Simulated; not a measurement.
# BO3, PBE: a self-consistent calculation at fixed positions

Program: an electronic-structure code (development build), plane waves with its own PAW datasets. The system is an isolated atom, molecule or cluster in a periodic box.

## Input

Lengths are in Å, energies in eV and positions fractional. Keys for the starting density, mixing and convergence are left out.

```yaml
crystal:
  lattice:
    - [12.941673, 0.0, 0.0]
    - [0.0, 11.430954, 0.0]
    - [0.0, 0.0, 12.836121]
  atoms:
    - { symbol: B, position: [0.491895888, 0.486088854, 0.527350741] }
    - { symbol: O, position: [0.418029501, 0.526723559, 0.555518431] }
    - { symbol: O, position: [0.581970499, 0.473276441, 0.578533011] }
    - { symbol: O, position: [0.52500904, 0.492824099, 0.421466989] }
kpoints:
  mp_grid: { grid: [1, 1, 1], shift: [0.0, 0.0, 0.0] }
magnetization:
  spin_polarized: false
scf:
  occupations: { method: fermi_dirac }
  lower_state_search: "off"
hamiltonian:
  pseudopotentials: { kind: paw }
  xc: pbe
basis:
  ecutwfc: 420
```

## Result

- Free energy: -1849.9325 eV per cell, -462.4831 eV per atom (its zero depends on the PAW datasets)
- Energy extrapolated to zero smearing: -1849.8200 eV per cell
- Valence electrons: 21
- k-points at the start of the run: 1
- Spin: not polarised

Electrons near each atom are the smooth valence density's integral over a sphere (radii in Å: B 1.15, O 0.95). The spheres may overlap, only waves up to 11 Å⁻¹ are summed, and the values aren't ionic charges.

| Atom | Electrons |
|---|---|
| B 1 | 6.58 |
| O 2 | 5.86 |
| O 3 | 5.50 |
| O 4 | 5.41 |

Long-wave Fourier components of the smooth valence density, as its integral over the cell times exp(-iG·r), in electrons:

| h k l | d, Å | Re | Im |
|---|---|---|---|
| 1 0 0 | 12.942 | -18.9 | 0.78 |
| 0 0 1 | 12.836 | -18.7 | 2.51 |
| 0 1 0 | 11.431 | -20.2 | -0.43 |
| 1 0 1 | 9.114 | 16.9 | -2.33 |
| 1 0 -1 | 9.114 | 16.7 | 1.36 |
| 1 1 0 | 8.568 | 19.2 | -0.34 |
| 1 -1 0 | 8.568 | 17.1 | -1.18 |
| 0 1 1 | 8.537 | 18.0 | -2.04 |
| 0 1 -1 | 8.537 | 18.0 | 2.70 |
| 1 1 1 | 7.126 | -17.2 | 2.25 |
| 1 1 -1 | 7.126 | -16.9 | -1.96 |
| 1 -1 1 | 7.126 | -15.3 | 2.16 |
| 1 -1 -1 | 7.126 | -15.2 | -0.56 |
| 2 0 0 | 6.471 | 13.3 | -1.48 |

This state isn't known to be the ground state.
